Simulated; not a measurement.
# MnFe2Si, PBE: a self-consistent calculation at fixed positions

Program: an electronic-structure code (development build), plane waves with its own PAW datasets. The cell matches entry 1539791 of the Crystallography Open Database, at 1.040 times its volume per atom.

## Input

Lengths are in Å, energies in eV and positions fractional. Keys for the starting density, mixing and convergence are left out.

```yaml
crystal:
  lattice:
    - [0.0, 2.832148, 2.832148]
    - [2.832148, 0.0, 2.832148]
    - [2.832148, 2.832148, 0.0]
  atoms:
    - { symbol: Mn, position: [0.0, 0.0, 0.0] }
    - { symbol: Fe, position: [0.25, 0.25, 0.25] }
    - { symbol: Fe, position: [0.75, 0.75, 0.75] }
    - { symbol: Si, position: [0.5, 0.5, 0.5] }
kpoints:
  mp_grid: { grid: [6, 6, 6], shift: [0.0, 0.0, 0.0] }
magnetization:
  spin_polarized: false
scf:
  occupations: { method: fermi_dirac }
  lower_state_search: "off"
hamiltonian:
  pseudopotentials: { kind: paw }
  xc: pbe
basis:
  ecutwfc: 420
```

## Result

- Free energy: -13496.1037 eV per cell, -3374.0259 eV per atom (its zero depends on the PAW datasets)
- Energy extrapolated to zero smearing: -13495.9275 eV per cell
- Valence electrons: 51
- k-points at the start of the run: 16
- Spin: not polarised

Electrons near each atom are the smooth valence density's integral over a sphere (radii in Å: Mn 1.40, Fe 1.40, Si 1.40). The spheres may overlap, only waves up to 11 Å⁻¹ are summed, and the values aren't ionic charges.

| Atom | Electrons |
|---|---|
| Mn 1 | 14.98 |
| Fe 2 | 16.18 |
| Fe 3 | 16.18 |
| Si 4 | 3.84 |

Long-wave Fourier components of the smooth valence density, as its integral over the cell times exp(-iG·r), in electrons:

| h k l | d, Å | Re | Im |
|---|---|---|---|
| 0 0 1 | 3.270 | 9.62 | 0.00 |
| 0 1 0 | 3.270 | 9.62 | 0.00 |
| 1 0 0 | 3.270 | 9.62 | 0.00 |
| 1 1 1 | 3.270 | 9.62 | 0.00 |
| 0 1 1 | 2.832 | -11.2 | 0.00 |
| 1 0 1 | 2.832 | -11.2 | 0.00 |
| 1 1 0 | 2.832 | -11.2 | 0.00 |
| 0 1 -1 | 2.003 | 24.2 | 0.00 |
| 1 0 -1 | 2.003 | 24.2 | 0.00 |
| 1 1 2 | 2.003 | 24.2 | 0.00 |
| 1 2 1 | 2.003 | 24.2 | 0.00 |
| 1 -1 0 | 2.003 | 24.2 | 0.00 |
| 2 1 1 | 2.003 | 24.2 | 0.00 |
| 0 1 2 | 1.708 | 6.37 | 0.00 |

This state isn't known to be the ground state.
